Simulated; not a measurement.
# Co4O8H8, PBE +U: a self-consistent calculation at fixed positions

Program: an electronic-structure code (development build), plane waves with its own PAW datasets. The cell is a known structure type with other elements put in, at an estimated volume. It was generated, and needn't be a real material.

## Input

Lengths are in Å, energies in eV and positions fractional. Keys for the starting density, mixing and convergence are left out.

```yaml
crystal:
  lattice:
    - [5.77595125, 0.0, 0.0]
    - [1.44398731, -5.19024155, 0.0]
    - [0.0, 0.0, -5.15094658]
  atoms:
    - { symbol: Co, position: [0.091, 0.636, 0.75], spin: 3.0 }
    - { symbol: Co, position: [0.591, 0.636, 0.75], spin: 3.0 }
    - { symbol: Co, position: [0.409, 0.364, 0.25], spin: 3.0 }
    - { symbol: Co, position: [0.909, 0.364, 0.25], spin: 3.0 }
    - { symbol: O, position: [0.27915, 0.8834, 0.7466] }
    - { symbol: O, position: [0.77915, 0.8834, 0.7466] }
    - { symbol: O, position: [0.22085, 0.1166, 0.2466] }
    - { symbol: O, position: [0.72085, 0.1166, 0.2466] }
    - { symbol: O, position: [0.3997, 0.4012, 0.8033] }
    - { symbol: O, position: [0.8997, 0.4012, 0.8033] }
    - { symbol: O, position: [0.1003, 0.5988, 0.3033] }
    - { symbol: O, position: [0.6003, 0.5988, 0.3033] }
    - { symbol: H, position: [0.2529, 0.9884, 0.5882] }
    - { symbol: H, position: [0.7529, 0.9884, 0.5882] }
    - { symbol: H, position: [0.2471, 0.0116, 0.0882] }
    - { symbol: H, position: [0.7471, 0.0116, 0.0882] }
    - { symbol: H, position: [0.45005, 0.1998, 0.8086] }
    - { symbol: H, position: [0.95005, 0.1998, 0.8086] }
    - { symbol: H, position: [0.04995, 0.8002, 0.3086] }
    - { symbol: H, position: [0.54995, 0.8002, 0.3086] }
kpoints:
  mp_grid: { grid: [3, 4, 4], shift: [0.0, 0.0, 0.0] }
magnetization:
  spin_polarized: true
scf:
  occupations: { method: gaussian, width: 0.0441 }
hamiltonian:
  pseudopotentials: { kind: paw }
  xc: pbe
  hubbard:
    projectors: all-electron-ortho-atomic
    sites: [{ species: Co, l: d, u_eff: 6.95 }]
basis:
  ecutwfc: 420
```

## Result

- Free energy: -25159.9384 eV per cell, -1257.9969 eV per atom (its zero depends on the PAW datasets)
- Energy extrapolated to zero smearing: -25159.9384 eV per cell
- Valence electrons: 124
- k-points at the start of the run: 21
- Spin: collinear
- Total spin moment of the cell: about 12.0 μB

Electrons near each atom are the smooth valence density's integral over a sphere (radii in Å: Co 1.39, O 0.95, H 0.66). The spheres may overlap, only waves up to 11 Å⁻¹ are summed, and the values aren't ionic charges. The spin moments are the program's own, from other spheres that don't overlap.

| Atom | Electrons | Spin moment, μB |
|---|---|---|
| Co 1 | 17.04 | 2.51 |
| Co 2 | 17.04 | 2.51 |
| Co 3 | 17.04 | 2.51 |
| Co 4 | 17.04 | 2.51 |
| O 5 | 5.92 | 0.03 |
| O 6 | 5.92 | 0.03 |
| O 7 | 5.92 | 0.03 |
| O 8 | 5.92 | 0.03 |
| O 9 | 5.87 | 0.05 |
| O 10 | 5.87 | 0.05 |
| O 11 | 5.87 | 0.05 |
| O 12 | 5.87 | 0.05 |
| H 13 | 1.03 | 0.00 |
| H 14 | 1.03 | 0.00 |
| H 15 | 1.03 | 0.00 |
| H 16 | 1.03 | 0.00 |
| H 17 | 0.87 | 0.01 |
| H 18 | 0.87 | 0.01 |
| H 19 | 0.87 | 0.01 |
| H 20 | 0.87 | 0.01 |

Long-wave Fourier components of the smooth valence density, as the integral over the cell of the density times exp(-iG·r), in electrons:

| h k l | d, Å | Re | Im |
|---|---|---|---|
| 0 1 0 | 5.190 | -36.9 | 0.00 |
| 0 1 1 | 3.656 | -41.2 | -5.29 |
| 0 1 -1 | 3.656 | 41.2 | -5.29 |
| 2 0 0 | 2.782 | 8.55 | 0.00 |
| 2 1 0 | 2.782 | 8.55 | 0.00 |
| 0 2 0 | 2.595 | 1.02 | 0.00 |
| 0 0 2 | 2.575 | -75.2 | 8.81 |
| 2 0 1 | 2.448 | 20.2 | 4.91 |
| 2 0 -1 | 2.448 | -20.2 | 4.91 |
| 2 1 1 | 2.448 | -20.2 | -4.91 |
| 2 1 -1 | 2.448 | 20.2 | -4.91 |
| 0 2 1 | 2.318 | 15.5 | 3.75 |
| 0 2 -1 | 2.318 | -15.5 | 3.75 |
| 0 1 2 | 2.307 | 26.7 | -8.88 |

This state isn't known to be the ground state.
